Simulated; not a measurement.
# Ca2Ti2O6, PBE +U: a self-consistent calculation at fixed positions

Program: an electronic-structure code (development build), plane waves with its own PAW datasets. The cell matches entry 1011211 of the Crystallography Open Database, at 0.978 times its volume per atom.

## Input

Lengths are in Å, energies in eV and positions fractional. Keys for the starting density, mixing and convergence are left out.

```yaml
crystal:
  lattice:
    - [3.76629895, 3.76629895, 0.0]
    - [0.0, 3.76629895, 3.76629895]
    - [3.76629895, 0.0, 3.76629895]
  atoms:
    - { symbol: Ca, position: [0.0, 0.0, 0.0] }
    - { symbol: Ca, position: [0.5, 0.5, 0.5] }
    - { symbol: Ti, position: [0.25, 0.25, 0.25] }
    - { symbol: Ti, position: [0.75, 0.75, 0.75] }
    - { symbol: O, position: [0.0, 0.5, 0.5] }
    - { symbol: O, position: [0.5, 0.0, 0.0] }
    - { symbol: O, position: [0.0, 0.5, 0.0] }
    - { symbol: O, position: [0.5, 0.0, 0.5] }
    - { symbol: O, position: [0.0, 0.0, 0.5] }
    - { symbol: O, position: [0.5, 0.5, 0.0] }
kpoints:
  mp_grid: { grid: [4, 4, 4], shift: [0.0, 0.0, 0.0] }
magnetization:
  spin_polarized: true
scf:
  occupations: { method: fermi_dirac }
hamiltonian:
  pseudopotentials: { kind: paw }
  xc: pbe
  hubbard:
    projectors: all-electron-ortho-atomic
    sites: [{ species: Ti, l: d, u: 5.81, j: 0.99 }]
basis:
  ecutwfc: 420
```

## Result

- Free energy: -12044.5672 eV per cell, -1204.4567 eV per atom (its zero depends on the PAW datasets)
- Energy extrapolated to zero smearing: -12044.5672 eV per cell
- Valence electrons: 80
- k-points at the start of the run: 8
- Spin: collinear, with every site's spin moment under 0.01 μB

Electrons near each atom are the smooth valence density's integral over a sphere (radii in Å: Ca 1.40, Ti 1.40, O 0.95). The spheres may overlap, only waves up to 11 Å⁻¹ are summed, and the values aren't ionic charges.

| Atom | Electrons |
|---|---|
| Ca 1 | 8.43 |
| Ca 2 | 8.43 |
| Ti 3 | 12.72 |
| Ti 4 | 12.72 |
| O 5 | 5.84 |
| O 6 | 5.84 |
| O 7 | 5.84 |
| O 8 | 5.84 |
| O 9 | 5.84 |
| O 10 | 5.84 |

Long-wave Fourier components of the smooth valence density, as its integral over the cell times exp(-iG·r), in electrons:

| h k l | d, Å | Re | Im |
|---|---|---|---|
| 1 0 1 | 3.766 | -13.6 | 0.00 |
| 1 1 0 | 3.766 | -13.6 | 0.00 |
| 0 1 1 | 3.766 | -13.6 | 0.00 |
| 0 1 -1 | 2.663 | 14.6 | 0.00 |
| 1 2 1 | 2.663 | 14.6 | 0.00 |
| 1 -1 0 | 2.663 | 14.6 | 0.00 |
| 2 1 1 | 2.663 | 14.6 | 0.00 |
| 1 0 -1 | 2.663 | 14.6 | 0.00 |
| 1 1 2 | 2.663 | 14.6 | 0.00 |
| 0 2 0 | 2.175 | 18.1 | 0.00 |
| 0 0 2 | 2.175 | 18.1 | 0.00 |
| 2 0 0 | 2.175 | 18.1 | 0.00 |
| 2 2 2 | 2.175 | 18.1 | 0.00 |
| 2 0 2 | 1.883 | 32.1 | 0.00 |

This state isn't known to be the ground state.
